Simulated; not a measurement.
# TbCo3B2, a composed functional: a self-consistent calculation at fixed positions

Program: an electronic-structure code (development build), plane waves with its own PAW datasets. The cell is a known structure type with other elements put in, at an estimated volume. It was generated, and needn't be a real material.

## Input

Lengths are in Å, energies in eV and positions fractional. Keys for the starting density, mixing and convergence are left out.

```yaml
crystal:
  lattice:
    - [5.050548, 0.0, 0.0]
    - [-2.525274, 4.373907, 0.0]
    - [0.0, 0.0, 3.042608]
  atoms:
    - { symbol: Tb, position: [0.0, 0.0, 0.0] }
    - { symbol: Co, position: [0.5, 0.0, 0.5] }
    - { symbol: Co, position: [0.5, 0.5, 0.5] }
    - { symbol: Co, position: [0.0, 0.5, 0.5] }
    - { symbol: B, position: [0.3333, 0.6667, 0.0] }
    - { symbol: B, position: [0.6666, 0.3333, 0.0] }
kpoints:
  mp_grid: { grid: [3, 3, 4], shift: [0, 0, 0] }
magnetization:
  spin_polarized: false
scf:
  occupations: { method: fermi_dirac, width: 0.0305 }
hamiltonian:
  pseudopotentials: { kind: paw }
  xc:
    exchange: pbe
    correlation: pbe
    exx: { coeff: 0.392, omega: 0.108 }
basis:
  ecutwfc: 420
```

## Result

The hybrid ran on the mesh above. Its free energy and density were then corrected to a 4×4×6 mesh, by adding the change that a PBE run showed between the two meshes.

- Free energy: -25620.8271 eV per cell, -4270.1378 eV per atom (its zero depends on the PAW datasets)
- Valence electrons: 76
- Spin: not polarised

Electrons near each atom are the smooth valence density's integral over a sphere (radii in Å: Tb 1.40, Co 1.39, B 1.15). The spheres may overlap, only waves up to 11 Å⁻¹ are summed, and the values aren't ionic charges.

| Atom | Electrons |
|---|---|
| Tb 1 | 16.70 |
| Co 2 | 17.36 |
| Co 3 | 17.31 |
| Co 4 | 17.31 |
| B 5 | 2.88 |
| B 6 | 2.88 |

Long-wave Fourier components of the smooth valence density, as its integral over the cell times exp(-iG·r), in electrons:

| h k l | d, Å | Re | Im |
|---|---|---|---|
| 0 1 0 | 4.374 | -2.11 | 0.00 |
| 1 0 0 | 4.374 | -2.24 | 0.00 |
| 1 -1 0 | 4.374 | -2.24 | 0.00 |
| 0 0 1 | 3.043 | -23.9 | 0.00 |
| 1 1 0 | 2.525 | 0.17 | 0.00 |
| 1 -2 0 | 2.525 | 0.17 | 0.00 |
| 2 -1 0 | 2.525 | 0.32 | 0.00 |
| 0 1 1 | 2.498 | 20.2 | 0.00 |
| 0 1 -1 | 2.498 | 20.2 | 0.00 |
| 1 0 1 | 2.498 | 20.2 | 0.00 |
| 1 0 -1 | 2.498 | 20.2 | 0.00 |
| 1 -1 1 | 2.498 | 20.2 | 0.00 |
| 1 -1 -1 | 2.498 | 20.2 | 0.00 |
| 0 2 0 | 2.187 | 38.5 | 0.00 |

This state isn't known to be the ground state.
